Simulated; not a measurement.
# Pd2LaTe3, a composed functional: a self-consistent calculation at fixed positions

Program: an electronic-structure code (development build), plane waves with its own PAW datasets. The cell is a known structure type with other elements put in, then strained and with its atoms displaced. It was generated, and needn't be a real material.

## Input

Lengths are in Å, energies in eV and positions fractional. Keys for the starting density, mixing and convergence are left out.

```yaml
crystal:
  lattice:
    - [6.467914, 0.04319, 0.069916]
    - [-3.196553, 5.538605, 0.06721]
    - [0.05365, 0.090527, 4.986679]
  atoms:
    - { symbol: Pd, position: [0.31745, 0.662397, 0.01719] }
    - { symbol: Pd, position: [0.673264, 0.316155, 0.991632] }
    - { symbol: La, position: [0.976868, 0.968503, 0.973886] }
    - { symbol: Te, position: [0.512196, 0.015828, 0.49157] }
    - { symbol: Te, position: [0.509098, 0.499734, 0.483381] }
    - { symbol: Te, position: [0.982429, 0.5037, 0.48233] }
kpoints:
  mp_grid: { grid: [3, 3, 4], shift: [0.5, 0.5, 0.5] }
magnetization:
  spin_polarized: false
scf:
  occupations: { method: fermi_dirac, width: 0.0191 }
  lower_state_search: "off"
hamiltonian:
  pseudopotentials: { kind: paw }
  xc: { exchange: { rpbe: 0.35, b88: 0.65 }, correlation: pbe }
basis:
  ecutwfc: 420
```

## Result

- Free energy: -41235.3513 eV per cell, -6872.5586 eV per atom (its zero depends on the PAW datasets)
- Energy extrapolated to zero smearing: -41235.3509 eV per cell
- Valence electrons: 95
- k-points at the start of the run: 18
- Spin: not polarised

Electrons near each atom are the smooth valence density's integral over a sphere (radii in Å: Pd 1.40, La 1.40, Te 1.40). The spheres may overlap, only waves up to 11 Å⁻¹ are summed, and the values aren't ionic charges.

| Atom | Electrons |
|---|---|
| Pd 1 | 17.03 |
| Pd 2 | 17.07 |
| La 3 | 8.02 |
| Te 4 | 13.98 |
| Te 5 | 13.96 |
| Te 6 | 13.99 |

Long-wave Fourier components of the smooth valence density, as its integral over the cell times exp(-iG·r), in electrons:

| h k l | d, Å | Re | Im |
|---|---|---|---|
| 1 0 0 | 5.621 | -19.7 | 3.97 |
| 1 -1 0 | 5.558 | -24.4 | -2.55 |
| 0 1 0 | 5.557 | -20.6 | -0.46 |
| 0 0 1 | 4.983 | -0.80 | -3.11 |
| 1 0 1 | 3.799 | 2.73 | -0.51 |
| 0 1 1 | 3.779 | 5.43 | 4.18 |
| 1 -1 1 | 3.711 | 1.78 | 4.52 |
| 1 -1 -1 | 3.710 | -1.34 | 0.74 |
| 1 0 -1 | 3.663 | 6.14 | -3.79 |
| 0 1 -1 | 3.645 | 1.80 | -2.10 |
| 2 -1 0 | 3.233 | 18.8 | -1.60 |
| 1 1 0 | 3.232 | 18.8 | 4.24 |
| 1 -2 0 | 3.197 | 18.1 | -2.73 |
| 2 0 0 | 2.810 | 15.8 | -0.19 |

This state isn't known to be the ground state.
